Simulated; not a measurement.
# Cr4V2C4, PBE: a self-consistent calculation at fixed positions

Program: an electronic-structure code (development build), plane waves with its own PAW datasets. The cell is strained, with displaced atoms. It was generated, and needn't be a real material.

## Input

Lengths are in Å, energies in eV and positions fractional. Keys for the starting density, mixing and convergence are left out.

```yaml
crystal:
  lattice:
    - [2.923627, -0.029056, -0.058227]
    - [1.509073, -4.802177, -0.091654]
    - [0.142792, -0.094296, -7.126146]
  atoms:
    - { symbol: Cr, position: [0.111026, 0.717019, 0.934263] }
    - { symbol: Cr, position: [0.819344, 0.312768, 0.433475] }
    - { symbol: Cr, position: [0.876384, 0.309669, 0.072203] }
    - { symbol: Cr, position: [0.134078, 0.750797, 0.56643] }
    - { symbol: V, position: [0.417548, 0.169946, 0.736605] }
    - { symbol: V, position: [0.559122, 0.817021, 0.255116] }
    - { symbol: C, position: [0.755873, 0.492866, 0.747059] }
    - { symbol: C, position: [0.241547, 0.495711, 0.241492] }
    - { symbol: C, position: [0.505749, 0.983683, 0.00668] }
    - { symbol: C, position: [0.462094, 0.98609, 0.503657] }
kpoints:
  mp_grid: { grid: [6, 4, 3], shift: [0.0, 0.5, 0.5] }
magnetization:
  spin_polarized: false
scf:
  occupations: { method: fermi_dirac }
  lower_state_search: "off"
hamiltonian:
  pseudopotentials: { kind: paw }
  xc: pbe
basis:
  ecutwfc: 420
```

## Result

- Free energy: -20339.8603 eV per cell, -2033.9860 eV per atom (its zero depends on the PAW datasets)
- Energy extrapolated to zero smearing: -20339.7176 eV per cell
- Valence electrons: 98
- k-points at the start of the run: 36
- Spin: not polarised

Electrons near each atom are the smooth valence density's integral over a sphere (radii in Å: Cr 1.40, V 1.40, C 1.06). The spheres may overlap, only waves up to 11 Å⁻¹ are summed, and the values aren't ionic charges.

| Atom | Electrons |
|---|---|
| Cr 1 | 13.97 |
| Cr 2 | 13.82 |
| Cr 3 | 13.86 |
| Cr 4 | 14.28 |
| V 5 | 12.90 |
| V 6 | 13.05 |
| C 7 | 3.71 |
| C 8 | 3.86 |
| C 9 | 4.04 |
| C 10 | 4.29 |

Long-wave Fourier components of the smooth valence density, as its integral over the cell times exp(-iG·r), in electrons:

| h k l | d, Å | Re | Im |
|---|---|---|---|
| 0 0 1 | 7.120 | -1.43 | -0.60 |
| 0 1 0 | 4.786 | -1.61 | 2.25 |
| 0 1 1 | 4.020 | -2.12 | 3.66 |
| 0 1 -1 | 3.925 | -2.92 | -2.90 |
| 0 0 2 | 3.560 | 8.88 | -2.27 |
| 0 1 2 | 2.892 | -5.77 | -0.27 |
| 0 1 -2 | 2.822 | -2.01 | 3.33 |
| 1 1 0 | 2.809 | 3.60 | -3.35 |
| 1 0 0 | 2.780 | 4.58 | 0.43 |
| 1 1 1 | 2.655 | -20.6 | 0.56 |
| 1 0 1 | 2.616 | 16.7 | 1.10 |
| 1 1 -1 | 2.573 | 12.5 | 1.32 |
| 1 0 -1 | 2.563 | -9.11 | -1.52 |
| 0 2 0 | 2.393 | -27.8 | 8.22 |

This state isn't known to be the ground state.
